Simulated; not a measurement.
# Zn6Ru2, r2SCAN +U: a self-consistent calculation at fixed positions

Program: an electronic-structure code (development build), plane waves with its own PAW datasets. The cell is a crystal's, with a point defect. It was generated, and needn't be a real material.

## Input

Lengths are in Å, energies in eV and positions fractional. Keys for the starting density, mixing and convergence are left out.

```yaml
crystal:
  lattice:
    - [-0.017613, 3.961053, 0.084519]
    - [3.743181, -0.017613, 0.050036]
    - [1.759558, 1.797355, -7.841858]
  atoms:
    - { symbol: Zn, position: [0.103354, 0.067111, 0.785038] }
    - { symbol: Ru, position: [0.901871, 0.908135, 0.207779] }
    - { symbol: Ru, position: [0.511436, 0.983331, 0.013041] }
    - { symbol: Zn, position: [0.042201, 0.517767, 0.994496] }
    - { symbol: Zn, position: [0.700606, 0.2132, 0.495383] }
    - { symbol: Zn, position: [0.25097, 0.767917, 0.493327] }
    - { symbol: Zn, position: [0.641928, 0.619695, 0.726614] }
    - { symbol: Zn, position: [0.392868, 0.331907, 0.260962] }
kpoints:
  mp_grid: { grid: [5, 5, 3], shift: [0.5, 0.0, 0.0] }
magnetization:
  spin_polarized: false
scf:
  occupations: { method: fermi_dirac, width: 0.049 }
  lower_state_search: "off"
hamiltonian:
  pseudopotentials: { kind: paw }
  xc: r2scan
  hubbard:
    projectors: all-electron-ortho-atomic
    sites: [{ species: Ru, l: d, u_eff: 3.25 }]
basis:
  ecutwfc: 500
```

## Result

- Free energy: -31728.8712 eV per cell, -3966.1089 eV per atom (its zero depends on the PAW datasets)
- Energy extrapolated to zero smearing: -31728.8540 eV per cell
- Valence electrons: 104
- k-points at the start of the run: 38
- Spin: not polarised

Electrons near each atom are the smooth valence density's integral over a sphere (radii in Å: Zn 1.40, Ru 1.40). The spheres may overlap, only waves up to 11 Å⁻¹ are summed, and the values aren't ionic charges.

| Atom | Electrons |
|---|---|
| Zn 1 | 11.38 |
| Ru 2 | 15.34 |
| Ru 3 | 15.34 |
| Zn 4 | 11.61 |
| Zn 5 | 11.36 |
| Zn 6 | 11.35 |
| Zn 7 | 11.28 |
| Zn 8 | 11.49 |

Eigenvalues of the Hubbard occupation matrices (for one spin):

- Ru 2 4d: 0.66 0.79 0.82 0.83 0.86
- Ru 3 4d: 0.65 0.80 0.81 0.84 0.86

Long-wave Fourier components of the smooth valence density, as the integral over the cell of the density times exp(-iG·r), in electrons:

| h k l | d, Å | Re | Im |
|---|---|---|---|
| 0 0 1 | 7.902 | 7.47 | -5.05 |
| 0 0 2 | 3.951 | 2.82 | -3.29 |
| 1 0 0 | 3.880 | -1.78 | 0.42 |
| 1 0 1 | 3.801 | 4.93 | -0.35 |
| 0 1 0 | 3.663 | 11.9 | 3.05 |
| 0 1 1 | 3.620 | -0.12 | -1.91 |
| 1 0 -1 | 3.233 | 7.17 | -2.59 |
| 1 0 2 | 3.100 | 2.62 | -1.91 |
| 0 1 -1 | 3.090 | 7.97 | 5.73 |
| 0 1 2 | 3.013 | 6.78 | 0.87 |
| 1 -1 0 | 2.733 | -0.58 | -4.29 |
| 1 1 1 | 2.706 | 1.35 | 1.93 |
| 0 0 3 | 2.634 | -5.42 | -2.50 |
| 1 1 0 | 2.599 | 3.77 | 6.57 |

This state isn't known to be the ground state.
